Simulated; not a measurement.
# Br6Bi2Rb2, PBE: a self-consistent calculation at fixed positions

Program: an electronic-structure code (development build), plane waves with its own PAW datasets. The cell is a known structure type with other elements put in, then strained and with its atoms displaced. It was generated, and needn't be a real material.

## Input

Lengths are in Å, energies in eV and positions fractional. Keys for the starting density, mixing and convergence are left out.

```yaml
crystal:
  lattice:
    - [0.268733, 7.442887, 0.22725]
    - [3.079853, -3.431438, 5.511024]
    - [5.720976, 3.747551, -5.600392]
  atoms:
    - { symbol: Br, position: [0.263366, 0.208407, 0.630515] }
    - { symbol: Br, position: [0.72506, 0.785893, 0.377516] }
    - { symbol: Bi, position: [0.018827, 0.010054, 0.970263] }
    - { symbol: Rb, position: [0.746078, 0.301708, 0.768972] }
    - { symbol: Rb, position: [0.209319, 0.734284, 0.245329] }
    - { symbol: Bi, position: [0.45909, 0.471757, 0.472483] }
    - { symbol: Br, position: [0.267851, 0.209599, 0.142655] }
    - { symbol: Br, position: [0.217525, 0.753846, 0.847779] }
    - { symbol: Br, position: [0.731812, 0.755814, 0.814609] }
    - { symbol: Br, position: [0.79439, 0.223948, 0.165035] }
kpoints:
  mp_grid: { grid: [3, 3, 3], shift: [0.0, 0.5, 0.0] }
magnetization:
  spin_polarized: false
scf:
  occupations: { method: fermi_dirac }
  lower_state_search: "off"
hamiltonian:
  pseudopotentials: { kind: paw }
  xc: pbe
basis:
  ecutwfc: 420
```

## Result

- Free energy: -48031.3471 eV per cell, -4803.1347 eV per atom (its zero depends on the PAW datasets)
- Energy extrapolated to zero smearing: -48031.2599 eV per cell
- Valence electrons: 90
- k-points at the start of the run: 14
- Spin: not polarised

Electrons near each atom are the smooth valence density's integral over a sphere (radii in Å: Br 1.40, Bi 1.40, Rb 1.40). The spheres may overlap, only waves up to 11 Å⁻¹ are summed, and the values aren't ionic charges.

| Atom | Electrons |
|---|---|
| Br 1 | 6.25 |
| Br 2 | 6.21 |
| Bi 3 | 13.11 |
| Rb 4 | 7.44 |
| Rb 5 | 7.43 |
| Bi 6 | 12.97 |
| Br 7 | 6.22 |
| Br 8 | 6.21 |
| Br 9 | 6.15 |
| Br 10 | 6.25 |

Long-wave Fourier components of the smooth valence density, as its integral over the cell times exp(-iG·r), in electrons:

| h k l | d, Å | Re | Im |
|---|---|---|---|
| 0 0 1 | 7.683 | 5.43 | 0.95 |
| 1 0 0 | 6.385 | 2.01 | -4.57 |
| 0 1 0 | 6.210 | 2.67 | -2.26 |
| 1 -1 1 | 6.031 | -3.52 | -0.91 |
| 1 0 1 | 5.856 | 19.1 | 2.55 |
| 0 1 -1 | 5.649 | 20.8 | -1.60 |
| 1 -1 0 | 5.392 | 21.1 | -2.88 |
| 1 0 -1 | 4.312 | 27.3 | -1.47 |
| 0 1 1 | 4.287 | 22.0 | 1.20 |
| 1 -1 2 | 4.285 | 27.6 | 7.55 |
| 1 1 0 | 3.877 | 20.5 | 1.61 |
| 1 0 2 | 3.844 | -9.81 | -5.73 |
| 0 0 2 | 3.841 | 0.44 | 7.20 |
| 0 1 -2 | 3.763 | 21.0 | -1.91 |

This state isn't known to be the ground state.
